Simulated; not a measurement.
# F6KYCs2C, RPBE: a self-consistent calculation at fixed positions

Program: an electronic-structure code (development build), plane waves with its own PAW datasets. The cell is a crystal's, with a point defect. It was generated, and needn't be a real material.

## Input

Lengths are in Å, energies in eV and positions fractional. Keys for the starting density, mixing and convergence are left out.

```yaml
crystal:
  lattice:
    - [0.123968, 4.543094, 4.903209]
    - [4.746021, -0.005176, 5.032353]
    - [4.757567, 4.683783, -0.016721]
  atoms:
    - { symbol: F, position: [0.782288, 0.222319, 0.224431] }
    - { symbol: F, position: [0.224049, 0.772893, 0.231029] }
    - { symbol: F, position: [0.220585, 0.778939, 0.771565] }
    - { symbol: F, position: [0.772299, 0.224759, 0.777668] }
    - { symbol: F, position: [0.224099, 0.228544, 0.773888] }
    - { symbol: F, position: [0.779449, 0.771718, 0.225364] }
    - { symbol: K, position: [0.505666, 0.49718, 0.499591] }
    - { symbol: "Y", position: [0.003292, 0.998737, 0.000635] }
    - { symbol: Cs, position: [0.250579, 0.255727, 0.24314] }
    - { symbol: Cs, position: [0.751275, 0.749078, 0.752872] }
    - { symbol: C, position: [0.658999, 0.342849, 0.128809] }
kpoints:
  mp_grid: { grid: [4, 3, 3], shift: [0.0, 0.0, 0.0] }
magnetization:
  spin_polarized: false
scf:
  occupations: { method: fermi_dirac, width: 0.0117 }
  lower_state_search: "off"
hamiltonian:
  pseudopotentials: { kind: paw }
  xc: rpbe
basis:
  ecutwfc: 420
```

## Result

- Free energy: -21874.8606 eV per cell, -1988.6237 eV per atom (its zero depends on the PAW datasets)
- Energy extrapolated to zero smearing: -21874.8565 eV per cell
- Valence electrons: 84
- k-points at the start of the run: 19
- Spin: not polarised

Electrons near each atom are the smooth valence density's integral over a sphere (radii in Å: F 0.96, K 1.40, Y 1.40, Cs 1.40, C 1.06). The spheres may overlap, only waves up to 11 Å⁻¹ are summed, and the values aren't ionic charges.

| Atom | Electrons |
|---|---|
| F 1 | 7.41 |
| F 2 | 6.74 |
| F 3 | 6.73 |
| F 4 | 6.74 |
| F 5 | 6.71 |
| F 6 | 6.71 |
| K 7 | 7.91 |
| Y 8 | 9.34 |
| Cs 9 | 6.73 |
| Cs 10 | 6.72 |
| C 11 | 6.26 |

Long-wave Fourier components of the smooth valence density, as its integral over the cell times exp(-iG·r), in electrons:

| h k l | d, Å | Re | Im |
|---|---|---|---|
| 0 0 1 | 5.557 | 9.84 | -2.22 |
| 1 1 1 | 5.529 | 9.13 | -2.22 |
| 0 1 0 | 5.527 | 4.88 | -2.60 |
| 1 0 0 | 5.337 | 5.85 | 2.61 |
| 1 1 0 | 4.973 | 20.2 | 0.21 |
| 0 1 1 | 4.687 | 14.3 | -0.60 |
| 1 0 1 | 4.613 | 17.0 | 2.98 |
| 1 2 1 | 3.453 | 6.33 | -0.39 |
| 0 1 -1 | 3.436 | 8.61 | -3.38 |
| 1 0 -1 | 3.371 | 6.19 | 0.79 |
| 1 1 2 | 3.338 | 8.39 | -2.57 |
| 2 1 1 | 3.331 | 8.29 | 2.19 |
| 1 -1 0 | 3.240 | 7.38 | -3.00 |
| 1 2 0 | 2.999 | -2.33 | -1.68 |

This state isn't known to be the ground state.
